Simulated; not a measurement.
# Se2CdNi2, PBE: a self-consistent calculation at fixed positions

Program: an electronic-structure code (development build), plane waves with its own PAW datasets. The cell is a known structure type with other elements put in, at an estimated volume. It was generated, and needn't be a real material.

## Input

Lengths are in Å, energies in eV and positions fractional. Keys for the starting density, mixing and convergence are left out.

```yaml
crystal:
  lattice:
    - [0.0, 3.82608, 0.0]
    - [3.82608, 0.0, 0.0]
    - [1.91304, 1.91304, -6.599692]
  atoms:
    - { symbol: Se, position: [0.36, 0.36, 0.28] }
    - { symbol: Se, position: [0.64, 0.64, 0.72] }
    - { symbol: Cd, position: [0.0, 0.0, 0.0] }
    - { symbol: Ni, position: [0.75, 0.25, 0.5] }
    - { symbol: Ni, position: [0.25, 0.75, 0.5] }
kpoints:
  mp_grid: { grid: [5, 5, 3], shift: [0.0, 0.0, 0.5] }
magnetization:
  spin_polarized: false
scf:
  occupations: { method: fermi_dirac, width: 0.0316 }
  lower_state_search: "off"
hamiltonian:
  pseudopotentials: { kind: paw }
  xc: pbe
basis:
  ecutwfc: 420
```

## Result

- Free energy: -30872.6864 eV per cell, -6174.5373 eV per atom (its zero depends on the PAW datasets)
- Energy extrapolated to zero smearing: -30872.6749 eV per cell
- Valence electrons: 88
- k-points at the start of the run: 24
- Spin: not polarised

Electrons near each atom are the smooth valence density's integral over a sphere (radii in Å: Se 1.40, Cd 1.40, Ni 1.38). The spheres may overlap, only waves up to 11 Å⁻¹ are summed, and the values aren't ionic charges.

| Atom | Electrons |
|---|---|
| Se 1 | 15.07 |
| Se 2 | 15.07 |
| Cd 3 | 18.56 |
| Ni 4 | 17.75 |
| Ni 5 | 17.75 |

Long-wave Fourier components of the smooth valence density, as its integral over the cell times exp(-iG·r), in electrons:

| h k l | d, Å | Re | Im |
|---|---|---|---|
| 0 0 1 | 6.600 | -21.0 | 0.00 |
| 0 1 0 | 3.675 | -0.38 | 0.00 |
| 0 1 1 | 3.675 | -0.38 | 0.00 |
| 1 0 0 | 3.675 | -0.38 | 0.00 |
| 1 0 1 | 3.675 | -0.38 | 0.00 |
| 0 0 2 | 3.300 | 21.3 | 0.00 |
| 0 1 2 | 2.887 | 31.6 | 0.00 |
| 0 1 -1 | 2.887 | 31.6 | 0.00 |
| 1 0 2 | 2.887 | 31.6 | 0.00 |
| 1 0 -1 | 2.887 | 31.6 | 0.00 |
| 1 1 1 | 2.705 | 6.89 | 0.00 |
| 1 -1 0 | 2.705 | 6.88 | 0.00 |
| 1 1 0 | 2.503 | 32.8 | 0.00 |
| 1 1 2 | 2.503 | 32.8 | 0.00 |

This state isn't known to be the ground state.
